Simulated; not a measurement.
# NaCd4As3Sn2Au2Mg2, a composed functional: a self-consistent calculation at fixed positions

Program: an electronic-structure code (development build), plane waves with its own PAW datasets. The cell is a stack of two films. It was generated, and needn't be a real material.

## Input

Lengths are in Å, energies in eV and positions fractional. Keys for the starting density, mixing and convergence are left out.

```yaml
crystal:
  lattice:
    - [4.529857, -0.133047, 0.007478]
    - [2.380147, -3.826467, -0.079675]
    - [0.031993, 0.412079, 19.308266]
  atoms:
    - { symbol: Na, position: [0.763764, 0.412403, 0.394889] }
    - { symbol: Cd, position: [0.350188, 0.167681, 0.265151] }
    - { symbol: Cd, position: [0.087662, 0.755891, 0.52232] }
    - { symbol: Cd, position: [0.676352, 0.467675, 0.051905] }
    - { symbol: Cd, position: [0.066433, 0.751741, 0.173014] }
    - { symbol: As, position: [0.397627, 0.10581, 0.488906] }
    - { symbol: As, position: [0.059342, 0.811111, 0.302082] }
    - { symbol: As, position: [0.368756, 0.105912, 0.11045] }
    - { symbol: Sn, position: [0.709351, 0.743802, 0.751499] }
    - { symbol: Sn, position: [0.965203, 0.106296, 0.941784] }
    - { symbol: Au, position: [0.70659, 0.687026, 0.601042] }
    - { symbol: Au, position: [0.005909, 0.053828, 0.799542] }
    - { symbol: Mg, position: [0.004491, 0.095505, 0.644314] }
    - { symbol: Mg, position: [0.36894, 0.357626, 0.854279] }
kpoints:
  mp_grid: { grid: [5, 5, 1], shift: [0.5, 0.0, 0.0] }
magnetization:
  spin_polarized: false
scf:
  occupations: { method: fermi_dirac }
  lower_state_search: "off"
hamiltonian:
  pseudopotentials: { kind: paw }
  xc: { exchange: r2scan, correlation: pbe }
basis:
  ecutwfc: 500
```

## Result

- Free energy: -91405.7583 eV per cell, -6528.9827 eV per atom (its zero depends on the PAW datasets)
- Energy extrapolated to zero smearing: -91405.6996 eV per cell
- Valence electrons: 220
- k-points at the start of the run: 13
- Spin: not polarised

Electrons near each atom are the smooth valence density's integral over a sphere (radii in Å: Na 1.40, Cd 1.40, As 1.40, Sn 1.40, Au 1.40, Mg 1.40). The spheres may overlap, only waves up to 11 Å⁻¹ are summed, and the values aren't ionic charges.

| Atom | Electrons |
|---|---|
| Na 1 | 8.24 |
| Cd 2 | 18.79 |
| Cd 3 | 19.00 |
| Cd 4 | 18.78 |
| Cd 5 | 18.78 |
| As 6 | 14.12 |
| As 7 | 14.25 |
| As 8 | 14.13 |
| Sn 9 | 12.29 |
| Sn 10 | 12.27 |
| Au 11 | 18.04 |
| Au 12 | 18.08 |
| Mg 13 | 9.05 |
| Mg 14 | 8.96 |

Long-wave Fourier components of the smooth valence density, as its integral over the cell times exp(-iG·r), in electrons:

| h k l | d, Å | Re | Im |
|---|---|---|---|
| 0 0 1 | 19.294 | -5.15 | -7.50 |
| 0 0 2 | 9.647 | -5.92 | -21.7 |
| 0 0 3 | 6.431 | -27.5 | 9.04 |
| 0 0 4 | 4.824 | 14.8 | -38.7 |
| 1 1 0 | 3.981 | 4.01 | -0.96 |
| 1 1 -1 | 3.914 | -4.30 | -18.4 |
| 1 1 1 | 3.885 | 42.5 | 1.95 |
| 0 0 5 | 3.859 | -9.49 | -2.37 |
| 1 0 0 | 3.775 | 25.1 | -6.88 |
| 0 1 0 | 3.752 | 26.0 | 8.26 |
| 1 0 1 | 3.724 | -35.2 | 12.5 |
| 0 1 -1 | 3.714 | -2.97 | -29.6 |
| 1 1 -2 | 3.705 | 16.2 | -32.3 |
| 1 0 -1 | 3.687 | 25.4 | -6.33 |

This state isn't known to be the ground state.
